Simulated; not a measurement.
# P2Li2B6, PBE: a self-consistent calculation at fixed positions

Program: an electronic-structure code (development build), plane waves with its own PAW datasets. The cell is a known structure type with other elements put in, at an estimated volume. It was generated, and needn't be a real material.

## Input

Lengths are in Å, energies in eV and positions fractional. Keys for the starting density, mixing and convergence are left out.

```yaml
crystal:
  lattice:
    - [2.266429, 3.92557, 0.0]
    - [-2.266429, 3.92557, 0.0]
    - [0.0, -2.617046, 4.465609]
  atoms:
    - { symbol: P, position: [0.3386, 0.3386, 0.0158] }
    - { symbol: P, position: [0.6614, 0.6614, 0.9842] }
    - { symbol: Li, position: [0.139, 0.139, 0.417] }
    - { symbol: Li, position: [0.861, 0.861, 0.583] }
    - { symbol: B, position: [0.2987, 0.5477, 0.7821] }
    - { symbol: B, position: [0.9357, 0.2987, 0.7821] }
    - { symbol: B, position: [0.5477, 0.9357, 0.7821] }
    - { symbol: B, position: [0.7013, 0.4523, 0.2179] }
    - { symbol: B, position: [0.0643, 0.7013, 0.2179] }
    - { symbol: B, position: [0.4523, 0.0643, 0.2179] }
kpoints:
  mp_grid: { grid: [5, 5, 4], shift: [0.5, 0.5, 0.5] }
magnetization:
  spin_polarized: false
scf:
  occupations: { method: cold, width: 0.0711 }
  lower_state_search: "off"
hamiltonian:
  pseudopotentials: { kind: paw }
  xc: pbe
basis:
  ecutwfc: 420
```

## Result

- Free energy: -2833.2950 eV per cell, -283.3295 eV per atom (its zero depends on the PAW datasets)
- Energy extrapolated to zero smearing: -2833.2950 eV per cell
- Valence electrons: 34
- k-points at the start of the run: 50
- Spin: not polarised

Electrons near each atom are the smooth valence density's integral over a sphere (radii in Å: P 1.39, Li 1.40, B 1.15). The spheres may overlap, only waves up to 11 Å⁻¹ are summed, and the values aren't ionic charges.

| Atom | Electrons |
|---|---|
| P 1 | 7.51 |
| P 2 | 7.51 |
| Li 3 | 4.16 |
| Li 4 | 4.16 |
| B 5 | 3.38 |
| B 6 | 3.37 |
| B 7 | 3.37 |
| B 8 | 3.38 |
| B 9 | 3.37 |
| B 10 | 3.37 |

Long-wave Fourier components of the smooth valence density, as its integral over the cell times exp(-iG·r), in electrons:

| h k l | d, Å | Re | Im |
|---|---|---|---|
| 0 0 1 | 4.466 | 4.76 | 0.00 |
| 0 1 0 | 3.767 | -1.24 | 0.00 |
| 1 0 0 | 3.767 | -1.24 | 0.00 |
| 1 1 -1 | 3.767 | -1.22 | 0.00 |
| 0 1 -1 | 3.387 | -3.79 | 0.00 |
| 1 0 -1 | 3.387 | -3.80 | 0.00 |
| 1 1 0 | 3.387 | -3.79 | 0.00 |
| 0 1 1 | 2.548 | -4.43 | 0.00 |
| 1 0 1 | 2.548 | -4.45 | 0.00 |
| 1 1 -2 | 2.548 | -4.48 | 0.00 |
| 1 -1 0 | 2.266 | 2.71 | 0.00 |
| 1 2 -1 | 2.266 | 2.73 | 0.00 |
| 2 1 -1 | 2.266 | 2.73 | 0.00 |
| 0 0 2 | 2.233 | -0.90 | 0.00 |

This state isn't known to be the ground state.
